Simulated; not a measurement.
# Ag3Ge3Yb3, PBE: a self-consistent calculation at fixed positions

Program: an electronic-structure code (development build), plane waves with its own PAW datasets. The cell is a known structure type with other elements put in, then strained and with its atoms displaced. It was generated, and needn't be a real material.

## Input

Lengths are in Å, energies in eV and positions fractional. Keys for the starting density, mixing and convergence are left out.

```yaml
crystal:
  lattice:
    - [7.228007, -0.034263, 0.01484]
    - [-3.643676, 6.188828, -0.03402]
    - [0.008964, -0.018553, 4.323348]
  atoms:
    - { symbol: Ag, position: [0.238056, 0.040671, 0.454554] }
    - { symbol: Ag, position: [0.797776, 0.768291, 0.543922] }
    - { symbol: Ag, position: [0.979739, 0.245509, 0.538234] }
    - { symbol: Ge, position: [0.342986, 0.632082, 0.447483] }
    - { symbol: Ge, position: [0.646343, 0.299277, 0.510843] }
    - { symbol: Yb, position: [0.51477, 0.941999, 0.059564] }
    - { symbol: Yb, position: [0.412505, 0.42828, 0.00409] }
    - { symbol: Yb, position: [0.982499, 0.560278, 0.011586] }
    - { symbol: Ge, position: [0.002448, 0.014529, 0.981064] }
kpoints:
  mp_grid: { grid: [3, 3, 4], shift: [0.5, 0.0, 0.5] }
magnetization:
  spin_polarized: false
scf:
  occupations: { method: fermi_dirac }
  lower_state_search: "off"
hamiltonian:
  pseudopotentials: { kind: paw }
  xc: pbe
basis:
  ecutwfc: 420
```

## Result

- Free energy: -77044.7013 eV per cell, -8560.5224 eV per atom (its zero depends on the PAW datasets)
- Energy extrapolated to zero smearing: -77044.4864 eV per cell
- Valence electrons: 171
- k-points at the start of the run: 18
- Spin: not polarised

Electrons near each atom are the smooth valence density's integral over a sphere (radii in Å: Ag 1.40, Ge 1.40, Yb 1.40). The spheres may overlap, only waves up to 11 Å⁻¹ are summed, and the values aren't ionic charges.

| Atom | Electrons |
|---|---|
| Ag 1 | 18.20 |
| Ag 2 | 18.12 |
| Ag 3 | 18.19 |
| Ge 4 | 13.14 |
| Ge 5 | 12.99 |
| Yb 6 | 22.09 |
| Yb 7 | 22.12 |
| Yb 8 | 22.01 |
| Ge 9 | 13.02 |

Long-wave Fourier components of the smooth valence density, as its integral over the cell times exp(-iG·r), in electrons:

| h k l | d, Å | Re | Im |
|---|---|---|---|
| 1 -1 0 | 6.263 | 6.06 | 2.11 |
| 1 0 0 | 6.211 | 2.85 | -6.15 |
| 0 1 0 | 6.171 | -0.12 | -2.05 |
| 0 0 1 | 4.323 | 1.47 | -7.15 |
| 2 -1 0 | 3.614 | 8.00 | -12.3 |
| 1 -2 0 | 3.590 | 5.29 | -0.21 |
| 1 -1 1 | 3.571 | -10.5 | 12.6 |
| 1 1 0 | 3.561 | -7.08 | -2.92 |
| 0 1 -1 | 3.555 | -16.3 | 14.5 |
| 1 0 -1 | 3.550 | 0.77 | -19.8 |
| 1 0 1 | 3.547 | -21.2 | 5.27 |
| 1 -1 -1 | 3.545 | -10.1 | -8.28 |
| 0 1 1 | 3.527 | -7.15 | 5.54 |
| 2 -2 0 | 3.131 | 22.8 | -5.22 |

This state isn't known to be the ground state.
